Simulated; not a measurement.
# SrCl2, a composed functional: a self-consistent calculation at fixed positions

Program: an electronic-structure code (development build), plane waves with its own PAW datasets. The cell matches entry 9009042 of the Crystallography Open Database, at 1.030 times its volume per atom.

## Input

Lengths are in Å, energies in eV and positions fractional. Keys for the starting density, mixing and convergence are left out.

```yaml
crystal:
  lattice:
    - [0.0, 3.522314, 3.522314]
    - [3.522314, 0.0, 3.522314]
    - [3.522314, 3.522314, 0.0]
  atoms:
    - { symbol: Sr, position: [0.0, 0.0, 0.0] }
    - { symbol: Cl, position: [0.25, 0.25, 0.25] }
    - { symbol: Cl, position: [0.75, 0.75, 0.75] }
kpoints:
  mp_grid: { grid: [5, 5, 5], shift: [0.0, 0.0, 0.0] }
magnetization:
  spin_polarized: false
scf:
  occupations: { method: methfessel_paxton, width: 0.1817 }
  lower_state_search: "off"
hamiltonian:
  pseudopotentials: { kind: paw }
  xc:
    exchange: { pbe: { weight: 1.0, kappa: 1.278, mu: 0.1329 } }
    correlation: lda
basis:
  ecutwfc: 420
```

## Result

- Free energy: -5702.8411 eV per cell, -1900.9470 eV per atom (its zero depends on the PAW datasets)
- Energy extrapolated to zero smearing: -5702.8411 eV per cell
- Valence electrons: 24
- k-points at the start of the run: 10
- Spin: not polarised

Electrons near each atom are the smooth valence density's integral over a sphere (radii in Å: Sr 1.40, Cl 1.28). The spheres may overlap, only waves up to 11 Å⁻¹ are summed, and the values aren't ionic charges.

| Atom | Electrons |
|---|---|
| Sr 1 | 7.95 |
| Cl 2 | 6.28 |
| Cl 3 | 6.28 |

Long-wave Fourier components of the smooth valence density, as its integral over the cell times exp(-iG·r), in electrons:

| h k l | d, Å | Re | Im |
|---|---|---|---|
| 0 0 1 | 4.067 | 6.16 | 0.00 |
| 0 1 0 | 4.067 | 6.16 | 0.00 |
| 1 0 0 | 4.067 | 6.16 | 0.00 |
| 1 1 1 | 4.067 | 6.16 | 0.00 |
| 0 1 1 | 3.522 | -3.27 | 0.00 |
| 1 0 1 | 3.522 | -3.27 | 0.00 |
| 1 1 0 | 3.522 | -3.27 | 0.00 |
| 0 1 -1 | 2.491 | 8.77 | 0.00 |
| 1 0 -1 | 2.491 | 8.77 | 0.00 |
| 1 1 2 | 2.491 | 8.77 | 0.00 |
| 1 2 1 | 2.491 | 8.77 | 0.00 |
| 1 -1 0 | 2.491 | 8.77 | 0.00 |
| 2 1 1 | 2.491 | 8.77 | 0.00 |
| 0 1 2 | 2.124 | 2.68 | 0.00 |

This state isn't known to be the ground state.
